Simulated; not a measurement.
# Au4Sn4, PBE: a self-consistent calculation at fixed positions

Program: an electronic-structure code (development build), plane waves with its own PAW datasets. The cell is a known structure type with other elements put in, then strained and with its atoms displaced. It was generated, and needn't be a real material.

## Input

Lengths are in Å, energies in eV and positions fractional. Keys for the starting density, mixing and convergence are left out.

```yaml
crystal:
  lattice:
    - [7.054765, -0.025467, 0.139608]
    - [-0.024949, 6.823638, -0.015501]
    - [0.07466, -0.008462, 3.606366]
  atoms:
    - { symbol: Au, position: [0.193964, 0.004011, 0.220481] }
    - { symbol: Au, position: [0.820743, 0.994324, 0.741522] }
    - { symbol: Au, position: [0.662935, 0.506825, 0.697293] }
    - { symbol: Au, position: [0.294572, 0.505614, 0.261696] }
    - { symbol: Sn, position: [0.570708, 0.185357, 0.25813] }
    - { symbol: Sn, position: [0.408487, 0.843444, 0.719975] }
    - { symbol: Sn, position: [0.076065, 0.310495, 0.819698] }
    - { symbol: Sn, position: [0.898057, 0.701431, 0.244801] }
kpoints:
  mp_grid: { grid: [3, 3, 5], shift: [0.5, 0.5, 0.0] }
magnetization:
  spin_polarized: false
scf:
  occupations: { method: fermi_dirac, width: 0.115 }
  lower_state_search: "off"
hamiltonian:
  pseudopotentials: { kind: paw }
  xc: pbe
basis:
  ecutwfc: 420
```

## Result

- Free energy: -76693.8728 eV per cell, -9586.7341 eV per atom (its zero depends on the PAW datasets)
- Energy extrapolated to zero smearing: -76693.7979 eV per cell
- Valence electrons: 132
- k-points at the start of the run: 23
- Spin: not polarised

Electrons near each atom are the smooth valence density's integral over a sphere (radii in Å: Au 1.40, Sn 1.40). The spheres may overlap, only waves up to 11 Å⁻¹ are summed, and the values aren't ionic charges.

| Atom | Electrons |
|---|---|
| Au 1 | 18.02 |
| Au 2 | 17.92 |
| Au 3 | 17.87 |
| Au 4 | 17.87 |
| Sn 5 | 12.24 |
| Sn 6 | 12.34 |
| Sn 7 | 12.28 |
| Sn 8 | 12.28 |

Long-wave Fourier components of the smooth valence density, as its integral over the cell times exp(-iG·r), in electrons:

| h k l | d, Å | Re | Im |
|---|---|---|---|
| 1 0 0 | 7.050 | -1.03 | -2.16 |
| 0 1 0 | 6.824 | 3.40 | 0.77 |
| 1 -1 0 | 4.921 | 11.8 | -0.82 |
| 1 1 0 | 4.886 | 6.65 | -0.04 |
| 0 0 1 | 3.604 | -1.57 | -1.49 |
| 2 0 0 | 3.525 | -18.4 | -0.47 |
| 0 2 0 | 3.412 | 28.3 | 1.08 |
| 1 0 1 | 3.263 | -19.7 | -7.12 |
| 0 1 -1 | 3.193 | 4.40 | -6.13 |
| 0 1 1 | 3.181 | 3.75 | -2.49 |
| 1 0 -1 | 3.158 | 35.1 | -5.24 |
| 2 -1 0 | 3.141 | 27.2 | 12.6 |
| 2 1 0 | 3.123 | -26.2 | 2.87 |
| 1 -2 0 | 3.080 | -14.2 | -4.95 |

This state isn't known to be the ground state.
